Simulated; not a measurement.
# Fe3Pd, PBEsol: a self-consistent calculation at fixed positions

Program: an electronic-structure code (development build), plane waves with its own PAW datasets. The cell is a known structure type with other elements put in, at an estimated volume. It was generated, and needn't be a real material.

## Input

Lengths are in Å, energies in eV and positions fractional. Keys for the starting density, mixing and convergence are left out.

```yaml
crystal:
  lattice:
    - [3.715753, 0.0, 0.0]
    - [0.0, 3.715753, 0.0]
    - [0.0, 0.0, 3.715753]
  atoms:
    - { symbol: Fe, position: [0.0, 0.5, 0.5], spin: 3.58, spin_axis: [-0.8997, 0.1757, -0.39958] }
    - { symbol: Fe, position: [0.5, 0.0, 0.5], spin: 3.58, spin_axis: [0.21823, 0.14386, -0.96523] }
    - { symbol: Fe, position: [0.5, 0.5, 0.0], spin: 3.58, spin_axis: [0.11805, 0.98589, 0.11867] }
    - { symbol: Pd, position: [0.0, 0.0, 0.0] }
kpoints:
  mp_grid: { grid: [5, 5, 5], shift: [0.5, 0.5, 0.5] }
magnetization:
  noncollinear: true
  spin_orbit: false
scf:
  occupations: { method: fermi_dirac }
hamiltonian:
  pseudopotentials: { kind: paw }
  xc: pbesol
basis:
  ecutwfc: 420
```

## Result

The moments were held by a constraint that the input above leaves out: spin_locking {"lock_directions": true}.

- Free energy: -20252.6034 eV per cell, -5063.1509 eV per atom (its zero depends on the PAW datasets)
- Energy extrapolated to zero smearing: -20252.5054 eV per cell
- Valence electrons: 66
- k-points at the start of the run: 27
- Spin: spinor wavefunctions
- Total spin moment of the cell: about (-1.5, 3.4, -3.3) μB

Electrons near each atom are the smooth valence density's integral over a sphere (radii in Å: Fe 1.40, Pd 1.40). The spheres may overlap, only waves up to 11 Å⁻¹ are summed, and the values aren't ionic charges. The spin moments are the program's own, under a smooth weight round each atom that overlaps its neighbours', so an atom can show some of a neighbour's spin and they needn't add up to the total.

| Atom | Electrons | Spin moment (x, y, z), μB |
|---|---|---|
| Fe 1 | 15.72 | -2.16, 0.44, -0.97 |
| Fe 2 | 15.72 | 0.51, 0.36, -2.32 |
| Fe 3 | 15.72 | 0.28, 2.39, 0.27 |
| Pd 4 | 17.57 | -0.07, 0.16, -0.15 |

Long-wave Fourier components of the smooth valence density, as the integral over the cell of the density times exp(-iG·r), in electrons:

| h k l | d, Å | Re | Im |
|---|---|---|---|
| 0 0 1 | 3.716 | 0.72 | 0.00 |
| 0 1 0 | 3.716 | 0.72 | 0.00 |
| 1 0 0 | 3.716 | 0.72 | 0.00 |
| 0 1 1 | 2.627 | -0.15 | 0.00 |
| 0 1 -1 | 2.627 | -0.15 | 0.00 |
| 1 0 1 | 2.627 | -0.15 | 0.00 |
| 1 0 -1 | 2.627 | -0.15 | 0.00 |
| 1 1 0 | 2.627 | -0.15 | 0.00 |
| 1 -1 0 | 2.627 | -0.15 | 0.00 |
| 1 1 1 | 2.145 | 34.8 | 0.00 |
| 1 1 -1 | 2.145 | 34.8 | 0.00 |
| 1 -1 1 | 2.145 | 34.8 | 0.00 |
| 1 -1 -1 | 2.145 | 34.8 | 0.00 |
| 0 0 2 | 1.858 | 29.7 | 0.00 |
